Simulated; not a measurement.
# ZrGaNi, PBE: a self-consistent calculation at fixed positions

Program: an electronic-structure code (development build), plane waves with its own PAW datasets. The cell is a crystal's, with a point defect. It was generated, and needn't be a real material.

## Input

Lengths are in Å, energies in eV and positions fractional. Keys for the starting density, mixing and convergence are left out.

```yaml
crystal:
  lattice:
    - [-0.011355, 3.126099, 3.19478]
    - [3.118932, 0.074886, 3.10854]
    - [3.030204, 2.951131, 0.163613]
  atoms:
    - { symbol: Zr, position: [0.489241, 0.513836, 0.530607] }
    - { symbol: Ga, position: [0.007931, 0.014675, 0.979466] }
    - { symbol: Ni, position: [0.723218, 0.751664, 0.77066] }
kpoints:
  mp_grid: { grid: [5, 5, 5], shift: [0.5, 0.5, 0.0] }
magnetization:
  spin_polarized: false
scf:
  occupations: { method: fermi_dirac }
  lower_state_search: "off"
hamiltonian:
  pseudopotentials: { kind: paw }
  xc: pbe
basis:
  ecutwfc: 420
```

## Result

- Free energy: -13807.9499 eV per cell, -4602.6500 eV per atom (its zero depends on the PAW datasets)
- Energy extrapolated to zero smearing: -13807.8953 eV per cell
- Valence electrons: 43
- k-points at the start of the run: 63
- Spin: not polarised

Electrons near each atom are the smooth valence density's integral over a sphere (radii in Å: Zr 1.40, Ga 1.40, Ni 1.38). The spheres may overlap, only waves up to 11 Å⁻¹ are summed, and the values aren't ionic charges.

| Atom | Electrons |
|---|---|
| Zr 1 | 10.01 |
| Ga 2 | 12.11 |
| Ni 3 | 17.86 |

Long-wave Fourier components of the smooth valence density, as the integral over the cell of the density times exp(-iG·r), in electrons:

| h k l | d, Å | Re | Im |
|---|---|---|---|
| 1 0 0 | 3.627 | 0.36 | 13.6 |
| 1 1 1 | 3.606 | 3.46 | -13.4 |
| 0 1 0 | 3.488 | 3.06 | 14.2 |
| 0 0 1 | 3.355 | 4.92 | 16.7 |
| 0 1 1 | 3.078 | 1.35 | 0.63 |
| 1 1 0 | 3.061 | 1.50 | -3.60 |
| 1 0 1 | 2.992 | 1.21 | -0.52 |
| 2 1 1 | 2.234 | 22.4 | 1.20 |
| 1 2 1 | 2.201 | 22.2 | -1.69 |
| 1 -1 0 | 2.184 | 22.0 | 2.88 |
| 1 0 -1 | 2.142 | 21.2 | 2.89 |
| 1 1 2 | 2.110 | 21.2 | -1.66 |
| 0 1 -1 | 2.056 | 20.9 | 0.08 |
| 2 2 1 | 1.895 | 1.91 | 9.35 |

This state isn't known to be the ground state. Spin polarisation was switched off, and a magnetic state may lie much lower.
